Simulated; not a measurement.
# PbCdLi2, PBE: a self-consistent calculation at fixed positions

Program: an electronic-structure code (development build), plane waves with its own PAW datasets. The cell is strained, with displaced atoms. It was generated, and needn't be a real material.

## Input

Lengths are in Å, energies in eV and positions fractional. Keys for the starting density, mixing and convergence are left out.

```yaml
crystal:
  lattice:
    - [-0.000811, 3.275836, 3.277522]
    - [3.272145, 0.000817, 3.275894]
    - [3.27231, 3.274374, 0.000651]
  atoms:
    - { symbol: Pb, position: [0.497801, 0.491651, 0.50573] }
    - { symbol: Cd, position: [0.995573, 0.021289, 0.996733] }
    - { symbol: Li, position: [0.249554, 0.247932, 0.229421] }
    - { symbol: Li, position: [0.75743, 0.757971, 0.734103] }
kpoints:
  mp_grid: { grid: [5, 5, 5], shift: [0.0, 0.5, 0.5] }
magnetization:
  spin_polarized: false
scf:
  occupations: { method: fermi_dirac }
  lower_state_search: "off"
hamiltonian:
  pseudopotentials: { kind: paw }
  xc: pbe
basis:
  ecutwfc: 420
```

## Result

- Free energy: -20571.1616 eV per cell, -5142.7904 eV per atom (its zero depends on the PAW datasets)
- Energy extrapolated to zero smearing: -20571.1426 eV per cell
- Valence electrons: 40
- k-points at the start of the run: 63
- Spin: not polarised

Electrons near each atom are the smooth valence density's integral over a sphere (radii in Å: Pb 1.40, Cd 1.40, Li 1.40). The spheres may overlap, only waves up to 11 Å⁻¹ are summed, and the values aren't ionic charges.

| Atom | Electrons |
|---|---|
| Pb 1 | 12.16 |
| Cd 2 | 18.79 |
| Li 3 | 2.88 |
| Li 4 | 2.87 |

Long-wave Fourier components of the smooth valence density, as its integral over the cell times exp(-iG·r), in electrons:

| h k l | d, Å | Re | Im |
|---|---|---|---|
| 1 0 0 | 3.783 | 6.23 | 0.30 |
| 1 1 1 | 3.781 | 5.76 | -1.61 |
| 0 0 1 | 3.780 | 6.19 | 0.65 |
| 0 1 0 | 3.780 | 6.14 | -2.53 |
| 1 1 0 | 3.276 | 18.4 | -0.81 |
| 1 0 1 | 3.275 | 18.5 | 0.14 |
| 0 1 1 | 3.273 | 18.4 | -1.86 |
| 2 1 1 | 2.317 | 19.4 | -0.23 |
| 1 0 -1 | 2.316 | 19.3 | -0.09 |
| 0 1 -1 | 2.315 | 19.2 | -1.62 |
| 1 2 1 | 2.315 | 19.1 | -1.74 |
| 1 -1 0 | 2.315 | 19.2 | 1.53 |
| 1 1 2 | 2.315 | 19.3 | -0.14 |
| 2 1 0 | 1.976 | 4.70 | -1.03 |

This state isn't known to be the ground state.
